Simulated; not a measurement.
# Cd4Cl8, PBE: a self-consistent calculation at fixed positions

Program: an electronic-structure code (development build), plane waves with its own PAW datasets. The cell is strained, with displaced atoms. It was generated, and needn't be a real material.

## Input

Lengths are in Å, energies in eV and positions fractional. Keys for the starting density, mixing and convergence are left out.

```yaml
crystal:
  lattice:
    - [7.749162, -0.011089, -0.027554]
    - [-3.884184, 6.860188, -0.03197]
    - [-1.959717, 1.105286, 5.937976]
  atoms:
    - { symbol: Cd, position: [0.99046, 0.01157, 0.987036] }
    - { symbol: Cd, position: [0.006062, 0.48791, 0.032784] }
    - { symbol: Cd, position: [0.512946, 0.003015, 0.955355] }
    - { symbol: Cd, position: [0.497242, 0.489503, 0.023044] }
    - { symbol: Cl, position: [0.11355, 0.331097, 0.716518] }
    - { symbol: Cl, position: [0.122065, 0.835795, 0.819911] }
    - { symbol: Cl, position: [0.639808, 0.383533, 0.73863] }
    - { symbol: Cl, position: [0.634152, 0.855668, 0.776588] }
    - { symbol: Cl, position: [0.370106, 0.123256, 0.27191] }
    - { symbol: Cl, position: [0.418272, 0.652532, 0.313597] }
    - { symbol: Cl, position: [0.820729, 0.07794, 0.243169] }
    - { symbol: Cl, position: [0.857138, 0.639878, 0.208588] }
kpoints:
  mp_grid: { grid: [3, 3, 3], shift: [0.5, 0.0, 0.0] }
magnetization:
  spin_polarized: false
scf:
  occupations: { method: fermi_dirac }
  lower_state_search: "off"
hamiltonian:
  pseudopotentials: { kind: paw }
  xc: pbe
basis:
  ecutwfc: 420
```

## Result

- Free energy: -41665.2848 eV per cell, -3472.1071 eV per atom (its zero depends on the PAW datasets)
- Energy extrapolated to zero smearing: -41665.2848 eV per cell
- Valence electrons: 136
- k-points at the start of the run: 14
- Spin: not polarised

Electrons near each atom are the smooth valence density's integral over a sphere (radii in Å: Cd 1.40, Cl 1.28). The spheres may overlap, only waves up to 11 Å⁻¹ are summed, and the values aren't ionic charges.

| Atom | Electrons |
|---|---|
| Cd 1 | 18.64 |
| Cd 2 | 18.47 |
| Cd 3 | 18.63 |
| Cd 4 | 18.52 |
| Cl 5 | 6.16 |
| Cl 6 | 6.24 |
| Cl 7 | 6.16 |
| Cl 8 | 6.27 |
| Cl 9 | 6.15 |
| Cl 10 | 6.12 |
| Cl 11 | 6.21 |
| Cl 12 | 6.25 |

Long-wave Fourier components of the smooth valence density, as its integral over the cell times exp(-iG·r), in electrons:

| h k l | d, Å | Re | Im |
|---|---|---|---|
| 0 1 0 | 6.748 | 1.77 | -1.03 |
| 1 0 0 | 6.605 | -2.09 | 5.38 |
| 1 -1 0 | 6.316 | 2.36 | 4.62 |
| 0 0 1 | 5.938 | 69.6 | 0.00 |
| 1 -1 -1 | 5.381 | 0.85 | 2.72 |
| 1 0 -1 | 4.927 | 3.58 | 5.05 |
| 0 1 1 | 4.907 | 4.02 | 8.44 |
| 0 1 -1 | 4.113 | 0.91 | -8.51 |
| 1 0 1 | 4.037 | 4.24 | 2.27 |
| 1 1 0 | 3.931 | -1.23 | 1.16 |
| 1 -2 0 | 3.749 | -1.57 | 5.19 |
| 1 -2 -1 | 3.732 | -0.01 | 9.86 |
| 1 -1 1 | 3.719 | -0.23 | -2.58 |
| 2 -1 -1 | 3.691 | -2.03 | -10.2 |

This state isn't known to be the ground state.
